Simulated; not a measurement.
# Mg3Tl3Ce3, r2SCAN: a self-consistent calculation at fixed positions

Program: an electronic-structure code (development build), plane waves with its own PAW datasets. The cell is strained, with displaced atoms. It was generated, and needn't be a real material.

## Input

Lengths are in Å, energies in eV and positions fractional. Keys for the starting density, mixing and convergence are left out.

```yaml
crystal:
  lattice:
    - [3.977345, 6.820824, -0.007498]
    - [-3.771019, 6.701701, -0.138076]
    - [0.079914, -0.051437, 4.725245]
  atoms:
    - { symbol: Mg, position: [0.768461, 0.215564, 0.521287] }
    - { symbol: Mg, position: [0.186158, 0.075154, 0.564346] }
    - { symbol: Mg, position: [0.022111, 0.784591, 0.473295] }
    - { symbol: Tl, position: [0.998969, 0.996618, 0.008974] }
    - { symbol: Tl, position: [0.612588, 0.701885, 0.468914] }
    - { symbol: Tl, position: [0.331565, 0.346659, 0.530129] }
    - { symbol: Ce, position: [0.461582, 0.546639, 0.980846] }
    - { symbol: Ce, position: [0.59554, 0.988253, 0.028031] }
    - { symbol: Ce, position: [0.006028, 0.42288, 0.982812] }
kpoints:
  mp_grid: { grid: [3, 3, 4], shift: [0.5, 0.5, 0.0] }
magnetization:
  spin_polarized: false
scf:
  occupations: { method: gaussian, width: 0.0711 }
  lower_state_search: standard
hamiltonian:
  pseudopotentials: { kind: paw }
  xc: r2scan
basis:
  ecutwfc: 500
```

## Result

- Free energy: -59924.8117 eV per cell, -6658.3124 eV per atom (its zero depends on the PAW datasets)
- Energy extrapolated to zero smearing: -59924.7698 eV per cell
- Valence electrons: 105
- k-points at the start of the run: 19
- Spin: not polarised

Electrons near each atom are the smooth valence density's integral over a sphere (radii in Å: Mg 1.40, Tl 1.40, Ce 1.40). The spheres may overlap, only waves up to 11 Å⁻¹ are summed, and the values aren't ionic charges.

| Atom | Electrons |
|---|---|
| Mg 1 | 8.96 |
| Mg 2 | 8.98 |
| Mg 3 | 8.93 |
| Tl 4 | 11.52 |
| Tl 5 | 11.49 |
| Tl 6 | 11.52 |
| Ce 7 | 9.28 |
| Ce 8 | 9.26 |
| Ce 9 | 9.26 |

Long-wave Fourier components of the smooth valence density, as its integral over the cell times exp(-iG·r), in electrons:

| h k l | d, Å | Re | Im |
|---|---|---|---|
| 1 0 0 | 6.810 | 3.05 | -0.23 |
| 1 1 0 | 6.758 | 6.07 | 0.63 |
| 0 1 0 | 6.630 | 5.36 | -3.42 |
| 0 0 1 | 4.722 | -10.8 | 2.86 |
| 2 1 0 | 3.948 | 12.6 | 6.18 |
| 0 1 -1 | 3.922 | -5.95 | 2.51 |
| 1 0 1 | 3.915 | 8.19 | 4.68 |
| 1 1 -1 | 3.912 | -1.01 | -1.31 |
| 1 -1 0 | 3.871 | 19.3 | 5.69 |
| 1 0 -1 | 3.847 | -2.01 | 2.79 |
| 1 2 0 | 3.842 | 9.94 | -1.61 |
| 1 1 1 | 3.831 | 3.14 | 0.59 |
| 0 1 1 | 3.775 | 7.81 | 1.06 |
| 2 0 0 | 3.405 | 11.9 | -9.70 |

This state isn't known to be the ground state.
